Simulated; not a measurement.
# Cl2Zr2, PBE: a self-consistent calculation at fixed positions

Program: an electronic-structure code (development build), plane waves with its own PAW datasets. The cell is strained, with displaced atoms. It was generated, and needn't be a real material.

## Input

Lengths are in Å, energies in eV and positions fractional. Keys for the starting density, mixing and convergence are left out.

```yaml
crystal:
  lattice:
    - [1.76869, 2.853687, -0.000706]
    - [-1.799781, 2.871637, -0.084574]
    - [0.228929, -2.036756, 9.266875]
  atoms:
    - { symbol: Cl, position: [0.324398, 0.422714, 0.113582] }
    - { symbol: Cl, position: [0.560984, 0.672817, 0.858825] }
    - { symbol: Zr, position: [0.084514, 0.196252, 0.361104] }
    - { symbol: Zr, position: [0.786493, 0.916972, 0.634251] }
kpoints:
  mp_grid: { grid: [6, 6, 2], shift: [0.0, 0.5, 0.5] }
magnetization:
  spin_polarized: false
scf:
  occupations: { method: fermi_dirac }
  lower_state_search: "off"
hamiltonian:
  pseudopotentials: { kind: paw }
  xc: pbe
basis:
  ecutwfc: 420
```

## Result

- Free energy: -10530.3074 eV per cell, -2632.5769 eV per atom (its zero depends on the PAW datasets)
- Energy extrapolated to zero smearing: -10530.2794 eV per cell
- Valence electrons: 38
- k-points at the start of the run: 36
- Spin: not polarised

Electrons near each atom are the smooth valence density's integral over a sphere (radii in Å: Cl 1.28, Zr 1.40). The spheres may overlap, only waves up to 11 Å⁻¹ are summed, and the values aren't ionic charges.

| Atom | Electrons |
|---|---|
| Cl 1 | 6.13 |
| Cl 2 | 6.17 |
| Zr 3 | 9.78 |
| Zr 4 | 9.82 |

Long-wave Fourier components of the smooth valence density, as its integral over the cell times exp(-iG·r), in electrons:

| h k l | d, Å | Re | Im |
|---|---|---|---|
| 0 0 1 | 9.228 | -5.28 | 0.57 |
| 0 0 2 | 4.614 | -2.46 | -0.18 |
| 0 0 3 | 3.076 | 4.70 | -1.03 |
| 1 0 0 | 3.004 | 1.56 | 0.93 |
| 0 1 -1 | 3.003 | 1.81 | -0.71 |
| 0 1 0 | 3.003 | 2.27 | -1.14 |
| 1 0 -1 | 2.929 | 2.13 | 0.88 |
| 1 1 -1 | 2.855 | 5.32 | 0.46 |
| 1 0 1 | 2.788 | -15.3 | -7.00 |
| 1 1 0 | 2.787 | -2.34 | -0.11 |
| 0 1 -2 | 2.728 | -4.16 | 1.26 |
| 0 1 1 | 2.728 | -15.6 | 4.73 |
| 1 1 -2 | 2.671 | -15.0 | 0.46 |
| 1 0 -2 | 2.620 | -4.10 | -2.43 |

This state isn't known to be the ground state.
